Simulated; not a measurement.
# SeLa, r2SCAN with spin-orbit coupling: a self-consistent calculation at fixed positions

Program: an electronic-structure code (development build), plane waves with its own PAW datasets. The cell is a known structure type with other elements put in, at an estimated volume. It was generated, and needn't be a real material.

## Input

Lengths are in Å, energies in eV and positions fractional. Keys for the starting density, mixing and convergence are left out.

```yaml
crystal:
  lattice:
    - [0.0, 2.975199, 2.975199]
    - [2.975199, 0.0, 2.975199]
    - [2.975199, 2.975199, 0.0]
  atoms:
    - { symbol: Se, position: [0.0, 0.0, 0.0] }
    - { symbol: La, position: [0.5, 0.5, 0.5] }
kpoints:
  mp_grid: { grid: [5, 5, 5], shift: [0.0, 0.0, 0.0] }
magnetization:
  noncollinear: true
  spin_orbit: true
scf:
  occupations: { method: gaussian, width: 0.0287 }
hamiltonian:
  pseudopotentials: { kind: paw_fr }
  xc: r2scan
basis:
  ecutwfc: 500
```

## Result

- Free energy: -11729.9446 eV per cell, -5864.9723 eV per atom (its zero depends on the PAW datasets)
- Energy extrapolated to zero smearing: -11729.9431 eV per cell
- Valence electrons: 27
- k-points at the start of the run: 10
- Spin: spinor wavefunctions, with every site's spin moment under 0.01 μB

Electrons near each atom are the smooth valence density's integral over a sphere (radii in Å: Se 1.40, La 1.40). The spheres may overlap, only waves up to 11 Å⁻¹ are summed, and the values aren't ionic charges.

| Atom | Electrons |
|---|---|
| Se 1 | 15.35 |
| La 2 | 8.26 |

Long-wave Fourier components of the smooth valence density, as its integral over the cell times exp(-iG·r), in electrons:

| h k l | d, Å | Re | Im |
|---|---|---|---|
| 0 1 0 | 3.436 | 6.96 | 0.00 |
| 1 0 0 | 3.436 | 6.96 | 0.00 |
| 0 0 1 | 3.436 | 6.96 | 0.00 |
| 1 1 1 | 3.436 | 6.96 | 0.00 |
| 0 1 1 | 2.975 | 14.8 | 0.00 |
| 1 0 1 | 2.975 | 14.8 | 0.00 |
| 1 1 0 | 2.975 | 14.8 | 0.00 |
| 1 -1 0 | 2.104 | 9.87 | 0.00 |
| 0 1 -1 | 2.104 | 9.87 | 0.00 |
| 1 0 -1 | 2.104 | 9.87 | 0.00 |
| 1 2 1 | 2.104 | 9.87 | 0.00 |
| 2 1 1 | 2.104 | 9.87 | 0.00 |
| 1 1 2 | 2.104 | 9.87 | 0.00 |
| 0 2 1 | 1.794 | 6.03 | 0.00 |

This state isn't known to be the ground state.
